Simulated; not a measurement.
# Sr2MoFeO6, PBE +U: a self-consistent calculation at fixed positions

Program: an electronic-structure code (development build), plane waves with its own PAW datasets. The cell is strained, with displaced atoms. It was generated, and needn't be a real material. It carries a charge of -1 e.

## Input

Lengths are in Å, energies in eV and positions fractional. Keys for the starting density, mixing and convergence are left out.

```yaml
crystal:
  lattice:
    - [-0.087016, 5.451039, -0.130244]
    - [5.613486, -0.087016, -0.031673]
    - [2.785706, 2.774417, -4.032544]
  atoms:
    - { symbol: Sr, position: [0.766384, 0.250215, 0.503786] }
    - { symbol: Sr, position: [0.243697, 0.72456, 0.531134] }
    - { symbol: Mo, position: [0.515116, 0.52789, 0.970587] }
    - { symbol: Fe, position: [0.967305, 0.01206, 0.016584] }
    - { symbol: O, position: [0.25481, 0.254004, 0.500616] }
    - { symbol: O, position: [0.743717, 0.756118, 0.516838] }
    - { symbol: O, position: [0.245775, 0.279793, 0.989039] }
    - { symbol: O, position: [0.214185, 0.719434, 0.026965] }
    - { symbol: O, position: [0.710942, 0.726185, 0.013897] }
    - { symbol: O, position: [0.769319, 0.239601, 0.979361] }
  symmetry: { detect: false, time_reversal: true }
kpoints:
  mp_grid: { grid: [4, 4, 5], shift: [0.0, 0.0, 0.0] }
magnetization:
  spin_polarized: true
scf:
  occupations: { method: fermi_dirac, width: 0.0565 }
  lower_state_search: "off"
hamiltonian:
  pseudopotentials: { kind: paw }
  xc: pbe
  hubbard:
    projectors: all-electron-ortho-atomic
    sites:
      - { species: Fe, l: d, u_eff: 1.54 }
      - { species: Mo, l: d, u_eff: 3.72 }
total_charge: -1
basis:
  ecutwfc: 420
```

## Result

- Free energy: -19917.6518 eV per cell, -1991.7652 eV per atom (its zero depends on the PAW datasets)
- Energy extrapolated to zero smearing: -19917.6431 eV per cell
- Valence electrons: 87
- k-points at the start of the run: 42
- Spin: collinear
- Total spin moment of the cell: about 3.0 μB

Electrons near each atom are the smooth valence density's integral over a sphere (radii in Å: Sr 1.40, Mo 1.40, Fe 1.40, O 0.95). The spheres may overlap, only waves up to 11 Å⁻¹ are summed, and the values aren't ionic charges. The spin moments are the program's own, from other spheres that don't overlap.

| Atom | Electrons | Spin moment, μB |
|---|---|---|
| Sr 1 | 8.13 | 0.00 |
| Sr 2 | 8.13 | -0.01 |
| Mo 3 | 14.37 | -0.42 |
| Fe 4 | 16.66 | 3.05 |
| O 5 | 5.73 | 0.05 |
| O 6 | 5.89 | 0.01 |
| O 7 | 5.81 | 0.09 |
| O 8 | 5.76 | 0.02 |
| O 9 | 5.93 | 0.06 |
| O 10 | 5.85 | 0.12 |

Long-wave Fourier components of the smooth valence density, as the integral over the cell of the density times exp(-iG·r), in electrons:

| h k l | d, Å | Re | Im |
|---|---|---|---|
| 0 1 1 | 4.601 | 2.13 | -2.28 |
| 1 0 1 | 4.585 | 3.04 | 0.38 |
| 0 1 0 | 4.547 | -0.26 | 0.49 |
| 1 0 0 | 4.386 | 4.22 | 3.40 |
| 1 -1 0 | 3.971 | 20.0 | 8.49 |
| 0 0 1 | 3.948 | 20.2 | 2.03 |
| 1 1 1 | 3.847 | 20.6 | 0.01 |
| 1 -1 1 | 2.837 | 17.2 | 4.22 |
| 1 1 2 | 2.815 | 17.9 | -0.07 |
| 0 2 1 | 2.805 | 17.9 | -6.22 |
| 1 -1 -1 | 2.764 | 16.9 | 4.42 |
| 2 0 1 | 2.722 | 17.2 | -1.50 |
| 1 1 0 | 2.699 | 16.6 | 0.72 |
| 1 0 2 | 2.415 | 3.44 | -1.52 |

This state isn't known to be the ground state.
